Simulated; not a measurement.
# Ag4Hg2S4, PBE: a self-consistent calculation at fixed positions

Program: an electronic-structure code (development build), plane waves with its own PAW datasets. The cell matches entry 9009717 of the Crystallography Open Database, at 0.972 times its volume per atom.

## Input

Lengths are in Å, energies in eV and positions fractional. Keys for the starting density, mixing and convergence are left out.

```yaml
crystal:
  lattice:
    - [4.000925, 0.0, 0.0]
    - [0.0, 7.928753, 0.0]
    - [-1.918877, 0.0, 6.229682]
  atoms:
    - { symbol: Ag, position: [0.6297, 0.1511, 0.4081] }
    - { symbol: Ag, position: [0.3703, 0.6511, 0.0919] }
    - { symbol: Ag, position: [0.3703, 0.8489, 0.5919] }
    - { symbol: Ag, position: [0.6297, 0.3489, 0.9081] }
    - { symbol: Hg, position: [0.0, 0.0, 0.0] }
    - { symbol: Hg, position: [0.0, 0.5, 0.5] }
    - { symbol: S, position: [0.2014, 0.3705, 0.2338] }
    - { symbol: S, position: [0.7986, 0.8705, 0.2662] }
    - { symbol: S, position: [0.7986, 0.6295, 0.7662] }
    - { symbol: S, position: [0.2014, 0.1295, 0.7338] }
kpoints:
  mp_grid: { grid: [5, 3, 3], shift: [0.5, 0.5, 0.5] }
magnetization:
  spin_polarized: false
scf:
  occupations: { method: fermi_dirac }
  lower_state_search: "off"
hamiltonian:
  pseudopotentials: { kind: paw }
  xc: pbe
basis:
  ecutwfc: 420
```

## Result

- Free energy: -61597.8083 eV per cell, -6159.7808 eV per atom (its zero depends on the PAW datasets)
- Energy extrapolated to zero smearing: -61597.8082 eV per cell
- Valence electrons: 140
- k-points at the start of the run: 16
- Spin: not polarised

Electrons near each atom are the smooth valence density's integral over a sphere (radii in Å: Ag 1.40, Hg 1.40, S 1.32). The spheres may overlap, only waves up to 11 Å⁻¹ are summed, and the values aren't ionic charges.

| Atom | Electrons |
|---|---|
| Ag 1 | 18.03 |
| Ag 2 | 18.03 |
| Ag 3 | 18.03 |
| Ag 4 | 18.03 |
| Hg 5 | 18.68 |
| Hg 6 | 18.68 |
| S 7 | 5.39 |
| S 8 | 5.39 |
| S 9 | 5.39 |
| S 10 | 5.39 |

Long-wave Fourier components of the smooth valence density, as its integral over the cell times exp(-iG·r), in electrons:

| h k l | d, Å | Re | Im |
|---|---|---|---|
| 0 1 1 | 4.899 | 0.29 | 0.00 |
| 0 1 -1 | 4.899 | 0.29 | 0.00 |
| 0 2 0 | 3.964 | 10.0 | 0.00 |
| 1 0 0 | 3.824 | -6.28 | 0.00 |
| 1 1 0 | 3.444 | 23.8 | 0.00 |
| 1 -1 0 | 3.444 | -23.8 | 0.00 |
| 1 1 -1 | 3.423 | 24.6 | 0.00 |
| 1 -1 -1 | 3.423 | 24.6 | 0.00 |
| 0 2 1 | 3.345 | -15.8 | 0.00 |
| 0 2 -1 | 3.345 | 15.8 | 0.00 |
| 0 0 2 | 3.115 | 35.7 | 0.00 |
| 0 1 2 | 2.899 | 35.2 | 0.00 |
| 0 1 -2 | 2.899 | -35.2 | 0.00 |
| 1 0 -2 | 2.863 | 41.9 | 0.00 |

This state isn't known to be the ground state.
